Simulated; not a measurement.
# Li2Se, a composed functional: a self-consistent calculation at fixed positions

Program: an electronic-structure code (development build), plane waves with its own PAW datasets. The cell matches entry 1011373 of the Crystallography Open Database, at 0.971 times its volume per atom.

## Input

Lengths are in Å, energies in eV and positions fractional. Keys for the starting density, mixing and convergence are left out.

```yaml
crystal:
  lattice:
    - [0.0, 2.973533, 2.973533]
    - [2.973533, 0.0, 2.973533]
    - [2.973533, 2.973533, 0.0]
  atoms:
    - { symbol: Li, position: [0.25, 0.25, 0.25] }
    - { symbol: Li, position: [0.75, 0.75, 0.75] }
    - { symbol: Se, position: [0.0, 0.0, 0.0] }
kpoints:
  mp_grid: { grid: [5, 5, 5], shift: [0.0, 0.0, 0.0] }
magnetization:
  spin_polarized: false
scf:
  occupations: { method: methfessel_paxton, width: 0.0157 }
  lower_state_search: "off"
hamiltonian:
  pseudopotentials: { kind: paw }
  xc: { exchange: { pbe: 0.46, rpw86: 0.54 }, correlation: pbe }
basis:
  ecutwfc: 420
```

## Result

- Free energy: -5901.9512 eV per cell, -1967.3171 eV per atom (its zero depends on the PAW datasets)
- Energy extrapolated to zero smearing: -5901.9512 eV per cell
- Valence electrons: 22
- k-points at the start of the run: 10
- Spin: not polarised

Electrons near each atom are the smooth valence density's integral over a sphere (radii in Å: Li 1.40, Se 1.40). The spheres may overlap, only waves up to 11 Å⁻¹ are summed, and the values aren't ionic charges.

| Atom | Electrons |
|---|---|
| Li 1 | 2.84 |
| Li 2 | 2.84 |
| Se 3 | 15.23 |

Long-wave Fourier components of the smooth valence density, as its integral over the cell times exp(-iG·r), in electrons:

| h k l | d, Å | Re | Im |
|---|---|---|---|
| 0 0 1 | 3.433 | 11.9 | 0.00 |
| 0 1 0 | 3.433 | 11.9 | 0.00 |
| 1 0 0 | 3.433 | 11.9 | 0.00 |
| 1 1 1 | 3.433 | 11.9 | 0.00 |
| 0 1 1 | 2.974 | 7.21 | 0.00 |
| 1 0 1 | 2.974 | 7.21 | 0.00 |
| 1 1 0 | 2.974 | 7.21 | 0.00 |
| 0 1 -1 | 2.103 | 11.2 | 0.00 |
| 1 0 -1 | 2.103 | 11.2 | 0.00 |
| 1 1 2 | 2.103 | 11.2 | 0.00 |
| 1 2 1 | 2.103 | 11.2 | 0.00 |
| 1 -1 0 | 2.103 | 11.2 | 0.00 |
| 2 1 1 | 2.103 | 11.2 | 0.00 |
| 0 1 2 | 1.793 | 6.86 | 0.00 |

This state isn't known to be the ground state.
